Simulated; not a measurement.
# CaMg2Bi2, PBE: a self-consistent calculation at fixed positions

Program: an electronic-structure code (development build), plane waves with its own PAW datasets. The cell is strained, with displaced atoms. It was generated, and needn't be a real material.

## Input

Lengths are in Å, energies in eV and positions fractional. Keys for the starting density, mixing and convergence are left out.

```yaml
crystal:
  lattice:
    - [4.820665, 0.011762, -0.019629]
    - [-2.400146, 4.074046, -0.017309]
    - [-0.031794, -0.050731, 7.566991]
  atoms:
    - { symbol: Ca, position: [0.953515, 0.986311, 0.991414] }
    - { symbol: Mg, position: [0.397913, 0.686491, 0.64556] }
    - { symbol: Mg, position: [0.65246, 0.296331, 0.383331] }
    - { symbol: Bi, position: [0.245817, 0.605983, 0.271068] }
    - { symbol: Bi, position: [0.698271, 0.308691, 0.752645] }
kpoints:
  mp_grid: { grid: [4, 5, 3], shift: [0.5, 0.5, 0.5] }
magnetization:
  spin_polarized: false
scf:
  occupations: { method: gaussian, width: 0.051 }
  lower_state_search: "off"
hamiltonian:
  pseudopotentials: { kind: paw }
  xc: pbe
basis:
  ecutwfc: 420
```

## Result

- Free energy: -30459.6481 eV per cell, -6091.9296 eV per atom (its zero depends on the PAW datasets)
- Energy extrapolated to zero smearing: -30459.6481 eV per cell
- Valence electrons: 60
- k-points at the start of the run: 30
- Spin: not polarised

Electrons near each atom are the smooth valence density's integral over a sphere (radii in Å: Ca 1.40, Mg 1.40, Bi 1.40). The spheres may overlap, only waves up to 11 Å⁻¹ are summed, and the values aren't ionic charges.

| Atom | Electrons |
|---|---|
| Ca 1 | 8.37 |
| Mg 2 | 8.97 |
| Mg 3 | 8.99 |
| Bi 4 | 13.07 |
| Bi 5 | 13.12 |

Long-wave Fourier components of the smooth valence density, as its integral over the cell times exp(-iG·r), in electrons:

| h k l | d, Å | Re | Im |
|---|---|---|---|
| 0 0 1 | 7.566 | -5.27 | 1.68 |
| 1 0 0 | 4.159 | -7.47 | 3.20 |
| 1 -1 0 | 4.141 | -15.0 | 4.29 |
| 0 1 0 | 4.080 | -10.5 | -3.02 |
| 0 0 2 | 3.783 | -14.0 | 3.86 |
| 1 0 -1 | 3.666 | 24.0 | 6.35 |
| 1 -1 -1 | 3.633 | 8.13 | -0.53 |
| 1 -1 1 | 3.632 | 15.0 | 0.92 |
| 1 0 1 | 3.624 | 2.18 | -3.47 |
| 0 1 -1 | 3.611 | 6.48 | -2.70 |
| 0 1 1 | 3.571 | 14.8 | 4.18 |
| 1 0 -2 | 2.818 | 16.2 | 1.27 |
| 1 -1 -2 | 2.794 | 4.81 | 1.54 |
| 1 -1 2 | 2.793 | 25.4 | -5.43 |

This state isn't known to be the ground state.
